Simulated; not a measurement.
# Si2Pt2Th, revPBE: a self-consistent calculation at fixed positions

Program: an electronic-structure code (development build), plane waves with its own PAW datasets. The cell is strained, with displaced atoms. It was generated, and needn't be a real material.

## Input

Lengths are in Å, energies in eV and positions fractional. Keys for the starting density, mixing and convergence are left out.

```yaml
crystal:
  lattice:
    - [0.056052, 4.325994, -0.074812]
    - [4.251802, 0.056052, 0.066785]
    - [2.077142, 2.277036, -4.868384]
  atoms:
    - { symbol: Si, position: [0.378307, 0.364061, 0.256026] }
    - { symbol: Si, position: [0.615826, 0.603689, 0.746762] }
    - { symbol: Pt, position: [0.735437, 0.255529, 0.500593] }
    - { symbol: Pt, position: [0.273181, 0.762109, 0.499998] }
    - { symbol: Th, position: [0.005, 0.021666, 0.00022] }
kpoints:
  mp_grid: { grid: [5, 5, 4], shift: [0.5, 0.0, 0.0] }
magnetization:
  spin_polarized: false
scf:
  occupations: { method: gaussian, width: 0.0217 }
  lower_state_search: "off"
hamiltonian:
  pseudopotentials: { kind: paw }
  xc: revpbe
basis:
  ecutwfc: 420
```

## Result

- Free energy: -39592.9799 eV per cell, -7918.5960 eV per atom (its zero depends on the PAW datasets)
- Energy extrapolated to zero smearing: -39592.9793 eV per cell
- Valence electrons: 56
- k-points at the start of the run: 51
- Spin: not polarised

Electrons near each atom are the smooth valence density's integral over a sphere (radii in Å: Si 1.40, Pt 1.40, Th 1.40). The spheres may overlap, only waves up to 11 Å⁻¹ are summed, and the values aren't ionic charges.

| Atom | Electrons |
|---|---|
| Si 1 | 3.83 |
| Si 2 | 3.87 |
| Pt 3 | 17.31 |
| Pt 4 | 17.29 |
| Th 5 | 8.52 |

Long-wave Fourier components of the smooth valence density, as its integral over the cell times exp(-iG·r), in electrons:

| h k l | d, Å | Re | Im |
|---|---|---|---|
| 0 0 1 | 4.860 | -22.0 | 0.05 |
| 1 0 1 | 4.003 | 6.62 | -0.32 |
| 0 1 0 | 3.940 | 3.64 | -1.15 |
| 1 0 0 | 3.899 | -0.06 | -0.15 |
| 0 1 1 | 3.848 | 2.77 | -1.01 |
| 1 1 1 | 3.072 | -15.8 | 1.49 |
| 1 -1 0 | 2.990 | -15.8 | -0.42 |
| 1 0 2 | 2.638 | 1.67 | -0.03 |
| 0 1 -1 | 2.618 | 3.18 | -0.25 |
| 1 -1 1 | 2.602 | 21.3 | 0.79 |
| 1 1 2 | 2.599 | 20.9 | -2.10 |
| 1 1 0 | 2.594 | 21.1 | -1.97 |
| 1 0 -1 | 2.550 | 5.49 | -0.11 |
| 0 1 2 | 2.538 | 3.59 | -0.29 |

This state isn't known to be the ground state.
